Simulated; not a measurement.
# As, PBE: a self-consistent calculation at fixed positions

Program: an electronic-structure code (development build), plane waves with its own PAW datasets. The system is an isolated atom, molecule or cluster in a periodic box.

## Input

Lengths are in Å, energies in eV and positions fractional. Keys for the starting density, mixing and convergence are left out.

```yaml
crystal:
  lattice:
    - [7.064351, 0.0, 0.0]
    - [0.0, 8.270676, 0.0]
    - [0.0, 0.0, 8.743206]
  atoms:
    - { symbol: As, position: [0.430537, 0.716641, 0.049811] }
kpoints:
  mp_grid: { grid: [1, 1, 1], shift: [0.0, 0.0, 0.0] }
magnetization:
  spin_polarized: false
scf:
  occupations: { method: fermi_dirac }
  lower_state_search: "off"
hamiltonian:
  pseudopotentials: { kind: paw }
  xc: pbe
basis:
  ecutwfc: 420
```

## Result

- Free energy: -4851.8560 eV per cell, -4851.8560 eV per atom (its zero depends on the PAW datasets)
- Energy extrapolated to zero smearing: -4851.6481 eV per cell
- Valence electrons: 15
- k-points at the start of the run: 1
- Spin: not polarised

Electrons near each atom are the smooth valence density's integral over a sphere (radii in Å: As 1.40). The spheres may overlap, only waves up to 11 Å⁻¹ are summed, and the values aren't ionic charges.

| Atom | Electrons |
|---|---|
| As 1 | 13.43 |

Long-wave Fourier components of the smooth valence density, as its integral over the cell times exp(-iG·r), in electrons:

| h k l | d, Å | Re | Im |
|---|---|---|---|
| 0 0 1 | 8.743 | 13.4 | -4.34 |
| 0 1 0 | 8.271 | -2.91 | 13.7 |
| 1 0 0 | 7.064 | -12.4 | -5.79 |
| 0 1 1 | 6.008 | 1.37 | 13.2 |
| 0 1 -1 | 6.008 | -6.60 | 11.5 |
| 1 0 1 | 5.495 | -12.9 | -1.60 |
| 1 0 -1 | 5.495 | -9.49 | -8.83 |
| 1 1 0 | 5.372 | 7.76 | -10.3 |
| 1 -1 0 | 5.372 | -2.90 | 12.6 |
| 1 1 1 | 4.577 | 4.00 | -11.6 |
| 1 1 -1 | 4.577 | 10.0 | -7.03 |
| 1 -1 1 | 4.577 | 1.05 | 12.2 |
| 1 -1 -1 | 4.577 | -6.30 | 10.5 |
| 0 0 2 | 4.372 | 9.74 | -7.04 |

This state isn't known to be the ground state.
